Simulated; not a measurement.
# Na2Te, a composed functional: a self-consistent calculation at fixed positions

Program: an electronic-structure code (development build), plane waves with its own PAW datasets. The cell matches entry 1538741 of the Crystallography Open Database, at 0.980 times its volume per atom.

## Input

Lengths are in Å, energies in eV and positions fractional. Keys for the starting density, mixing and convergence are left out.

```yaml
crystal:
  lattice:
    - [0.0, 3.641186, 3.641186]
    - [3.641186, 0.0, 3.641186]
    - [3.641186, 3.641186, 0.0]
  atoms:
    - { symbol: Na, position: [0.25, 0.25, 0.25] }
    - { symbol: Na, position: [0.75, 0.75, 0.75] }
    - { symbol: Te, position: [0.0, 0.0, 0.0] }
kpoints:
  mp_grid: { grid: [3, 3, 3], shift: [0, 0, 0] }
magnetization:
  spin_polarized: false
scf:
  occupations: { method: gaussian, width: 0.1589 }
hamiltonian:
  pseudopotentials: { kind: paw }
  xc: { preset: r2scan0, exx: 0.163 }
basis:
  ecutwfc: 500
```

## Result

The hybrid ran on the mesh above. Its free energy and density were then corrected to a 4×4×4 mesh, by adding the change that an r2SCAN run showed between the two meshes.

- Free energy: -9975.1697 eV per cell, -3325.0566 eV per atom (its zero depends on the PAW datasets)
- Valence electrons: 34
- k-points at the start of the run: 4
- Spin: not polarised

Electrons near each atom are the smooth valence density's integral over a sphere (radii in Å: Na 1.40, Te 1.40). The spheres may overlap, only waves up to 11 Å⁻¹ are summed, and the values aren't ionic charges.

| Atom | Electrons |
|---|---|
| Na 1 | 8.23 |
| Na 2 | 8.23 |
| Te 3 | 14.21 |

Long-wave Fourier components of the smooth valence density, as its integral over the cell times exp(-iG·r), in electrons:

| h k l | d, Å | Re | Im |
|---|---|---|---|
| 0 0 1 | 4.205 | 12.1 | 0.00 |
| 0 1 0 | 4.205 | 12.1 | 0.00 |
| 1 0 0 | 4.205 | 12.1 | 0.00 |
| 1 1 1 | 4.205 | 12.1 | 0.00 |
| 0 1 1 | 3.641 | -3.23 | 0.00 |
| 1 0 1 | 3.641 | -3.23 | 0.00 |
| 1 1 0 | 3.641 | -3.23 | 0.00 |
| 0 1 -1 | 2.575 | 20.5 | 0.00 |
| 1 0 -1 | 2.575 | 20.5 | 0.00 |
| 1 1 2 | 2.575 | 20.5 | 0.00 |
| 1 2 1 | 2.575 | 20.5 | 0.00 |
| 1 -1 0 | 2.575 | 20.5 | 0.00 |
| 2 1 1 | 2.575 | 20.5 | 0.00 |
| 0 1 2 | 2.196 | 6.63 | 0.00 |

This state isn't known to be the ground state.
